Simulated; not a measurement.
# SbSnAs4Zn2, PBE: a self-consistent calculation at fixed positions

Program: an electronic-structure code (development build), plane waves with its own PAW datasets. The cell is a crystal's, with a point defect. It was generated, and needn't be a real material.

## Input

Lengths are in Å, energies in eV and positions fractional. Keys for the starting density, mixing and convergence are left out.

```yaml
crystal:
  lattice:
    - [-0.059925, 5.867122, -0.064001]
    - [5.623221, -0.059925, -0.011891]
    - [2.793539, 2.9676, -5.640805]
  atoms:
    - { symbol: Sb, position: [0.509108, 0.508154, 0.991271] }
    - { symbol: Sn, position: [0.212301, 0.753432, 0.542519] }
    - { symbol: As, position: [0.386146, 0.367656, 0.738966] }
    - { symbol: As, position: [0.627821, 0.122312, 0.265611] }
    - { symbol: As, position: [0.847024, 0.894764, 0.733643] }
    - { symbol: As, position: [0.11364, 0.649411, 0.212798] }
    - { symbol: Zn, position: [0.001544, 0.009265, 0.992274] }
    - { symbol: Zn, position: [0.742664, 0.218495, 0.521609] }
kpoints:
  mp_grid: { grid: [4, 4, 3], shift: [0.5, 0.5, 0.0] }
magnetization:
  spin_polarized: false
scf:
  occupations: { method: fermi_dirac }
  lower_state_search: "off"
hamiltonian:
  pseudopotentials: { kind: paw }
  xc: pbe
basis:
  ecutwfc: 420
```

## Result

- Free energy: -38569.2481 eV per cell, -4821.1560 eV per atom (its zero depends on the PAW datasets)
- Energy extrapolated to zero smearing: -38569.2038 eV per cell
- Valence electrons: 113
- k-points at the start of the run: 24
- Spin: not polarised

Electrons near each atom are the smooth valence density's integral over a sphere (radii in Å: Sb 1.40, Sn 1.40, As 1.40, Zn 1.40). The spheres may overlap, only waves up to 11 Å⁻¹ are summed, and the values aren't ionic charges.

| Atom | Electrons |
|---|---|
| Sb 1 | 13.36 |
| Sn 2 | 12.47 |
| As 3 | 14.27 |
| As 4 | 14.23 |
| As 5 | 14.67 |
| As 6 | 14.17 |
| Zn 7 | 11.45 |
| Zn 8 | 11.71 |

Long-wave Fourier components of the smooth valence density, as its integral over the cell times exp(-iG·r), in electrons:

| h k l | d, Å | Re | Im |
|---|---|---|---|
| 0 0 1 | 5.602 | 0.84 | 5.95 |
| 1 0 1 | 5.245 | -0.30 | -5.02 |
| 1 0 0 | 5.149 | -1.04 | 3.00 |
| 0 1 1 | 5.034 | -5.67 | 2.27 |
| 0 1 0 | 5.016 | 3.76 | 0.83 |
| 1 -1 0 | 4.102 | 0.88 | -0.79 |
| 1 1 1 | 4.017 | 0.79 | -3.01 |
| 1 -1 1 | 3.329 | 28.7 | 39.7 |
| 1 1 2 | 3.293 | 41.4 | -44.0 |
| 1 -1 -1 | 3.290 | 35.5 | -38.7 |
| 1 1 0 | 3.236 | 35.6 | 44.6 |
| 1 0 2 | 3.183 | -2.82 | -7.38 |
| 1 0 -1 | 3.119 | 0.38 | -1.01 |
| 0 1 2 | 3.117 | 5.79 | 2.76 |

This state isn't known to be the ground state.
